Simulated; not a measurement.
# GaSb2, PBE0: a self-consistent calculation at fixed positions

Program: an electronic-structure code (development build), plane waves with its own PAW datasets. The cell is a known structure type with other elements put in, at an estimated volume. It was generated, and needn't be a real material.

## Input

Lengths are in Å, energies in eV and positions fractional. Keys for the starting density, mixing and convergence are left out.

```yaml
crystal:
  lattice:
    - [0.0, 3.229241, 3.229241]
    - [3.229241, 0.0, 3.229241]
    - [3.229241, 3.229241, 0.0]
  atoms:
    - { symbol: Ga, position: [0.0, 0.0, 0.0] }
    - { symbol: Sb, position: [0.25, 0.25, 0.25] }
    - { symbol: Sb, position: [0.75, 0.75, 0.75] }
kpoints:
  mp_grid: { grid: [3, 3, 3], shift: [0, 0, 0] }
magnetization:
  spin_polarized: false
scf:
  occupations: { method: cold, width: 0.209 }
hamiltonian:
  pseudopotentials: { kind: paw }
  xc: pbe0
basis:
  ecutwfc: 420
```

## Result

The hybrid ran on the mesh above. Its free energy and density were then corrected to a 5×5×5 mesh, by adding the change that a PBE run showed between the two meshes.

- Free energy: -16757.8971 eV per cell, -5585.9657 eV per atom (its zero depends on the PAW datasets)
- Valence electrons: 43
- k-points at the start of the run: 4
- Spin: not polarised

Electrons near each atom are the smooth valence density's integral over a sphere (radii in Å: Ga 1.40, Sb 1.40). The spheres may overlap, only waves up to 11 Å⁻¹ are summed, and the values aren't ionic charges.

| Atom | Electrons |
|---|---|
| Ga 1 | 12.16 |
| Sb 2 | 13.13 |
| Sb 3 | 13.13 |

Long-wave Fourier components of the smooth valence density, as its integral over the cell times exp(-iG·r), in electrons:

| h k l | d, Å | Re | Im |
|---|---|---|---|
| 1 1 1 | 3.729 | 10.1 | 0.00 |
| 0 0 1 | 3.729 | 10.1 | 0.00 |
| 0 1 0 | 3.729 | 10.1 | 0.00 |
| 1 0 0 | 3.729 | 10.1 | 0.00 |
| 0 1 1 | 3.229 | -9.32 | 0.00 |
| 1 0 1 | 3.229 | -9.32 | 0.00 |
| 1 1 0 | 3.229 | -9.32 | 0.00 |
| 0 1 -1 | 2.283 | 21.3 | 0.00 |
| 1 0 -1 | 2.283 | 21.3 | 0.00 |
| 1 1 2 | 2.283 | 21.3 | 0.00 |
| 1 2 1 | 2.283 | 21.3 | 0.00 |
| 1 -1 0 | 2.283 | 21.3 | 0.00 |
| 2 1 1 | 2.283 | 21.3 | 0.00 |
| 0 1 2 | 1.947 | 6.72 | 0.00 |

This state isn't known to be the ground state.
